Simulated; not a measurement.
# RbCd4As3, a composed functional: a self-consistent calculation at fixed positions

Program: an electronic-structure code (development build), plane waves with its own PAW datasets. The cell is a known structure type with other elements put in, at an estimated volume, with no exact symmetry. It was generated, and needn't be a real material.

## Input

Lengths are in Å, energies in eV and positions fractional. Keys for the starting density, mixing and convergence are left out.

```yaml
crystal:
  lattice:
    - [4.44655053, 0.0253967, 0.02184422]
    - [-2.20128126, 3.83455317, -0.07757971]
    - [-2.15582974, 1.05790661, 12.12647726]
  atoms:
    - { symbol: Rb, position: [0.548396, 0.539044, 0.516368] }
    - { symbol: Cd, position: [0.073418, 0.92872, 0.242086] }
    - { symbol: Cd, position: [0.896413, 0.127125, 0.737101] }
    - { symbol: Cd, position: [0.303661, 0.741044, 0.933063] }
    - { symbol: Cd, position: [0.716189, 0.353397, 0.112158] }
    - { symbol: As, position: [0.261682, 0.868904, 0.692538] }
    - { symbol: As, position: [0.761497, 0.219754, 0.295842] }
    - { symbol: As, position: [0.013979, 0.00086, 0.99137] }
kpoints:
  mp_grid: { grid: [5, 5, 2], shift: [0.5, 0.5, 0.5] }
magnetization:
  spin_polarized: false
scf:
  occupations: { method: fermi_dirac }
  lower_state_search: "off"
hamiltonian:
  pseudopotentials: { kind: paw }
  xc: { exchange: { slater: 0.51, pbe: 0.49 }, correlation: pbe }
basis:
  ecutwfc: 420
```

## Result

- Free energy: -50210.6456 eV per cell, -6276.3307 eV per atom (its zero depends on the PAW datasets)
- Energy extrapolated to zero smearing: -50210.6368 eV per cell
- Valence electrons: 134
- k-points at the start of the run: 25
- Spin: not polarised

Electrons near each atom are the smooth valence density's integral over a sphere (radii in Å: Rb 1.40, Cd 1.40, As 1.40). The spheres may overlap, only waves up to 11 Å⁻¹ are summed, and the values aren't ionic charges.

| Atom | Electrons |
|---|---|
| Rb 1 | 7.47 |
| Cd 2 | 18.84 |
| Cd 3 | 18.82 |
| Cd 4 | 18.81 |
| Cd 5 | 18.93 |
| As 6 | 14.12 |
| As 7 | 14.30 |
| As 8 | 14.15 |

Long-wave Fourier components of the smooth valence density, as its integral over the cell times exp(-iG·r), in electrons:

| h k l | d, Å | Re | Im |
|---|---|---|---|
| 0 0 1 | 12.154 | 28.8 | -3.34 |
| 0 0 2 | 6.077 | -21.8 | -10.6 |
| 0 0 3 | 4.051 | 24.0 | 7.61 |
| 1 0 0 | 3.844 | 24.1 | 3.56 |
| 0 1 0 | 3.838 | 30.8 | -2.83 |
| 1 -1 -1 | 3.799 | 19.8 | -0.82 |
| 1 0 -1 | 3.791 | -12.0 | -1.63 |
| 1 -1 0 | 3.768 | -16.2 | -8.13 |
| 0 1 1 | 3.736 | -10.2 | 12.5 |
| 0 1 -1 | 3.588 | 20.0 | -2.95 |
| 1 0 1 | 3.550 | 29.3 | -7.42 |
| 1 -1 -2 | 3.498 | 30.0 | 2.46 |
| 1 0 -2 | 3.430 | -34.1 | -8.98 |
| 1 -1 1 | 3.428 | -33.2 | -7.40 |

This state isn't known to be the ground state.
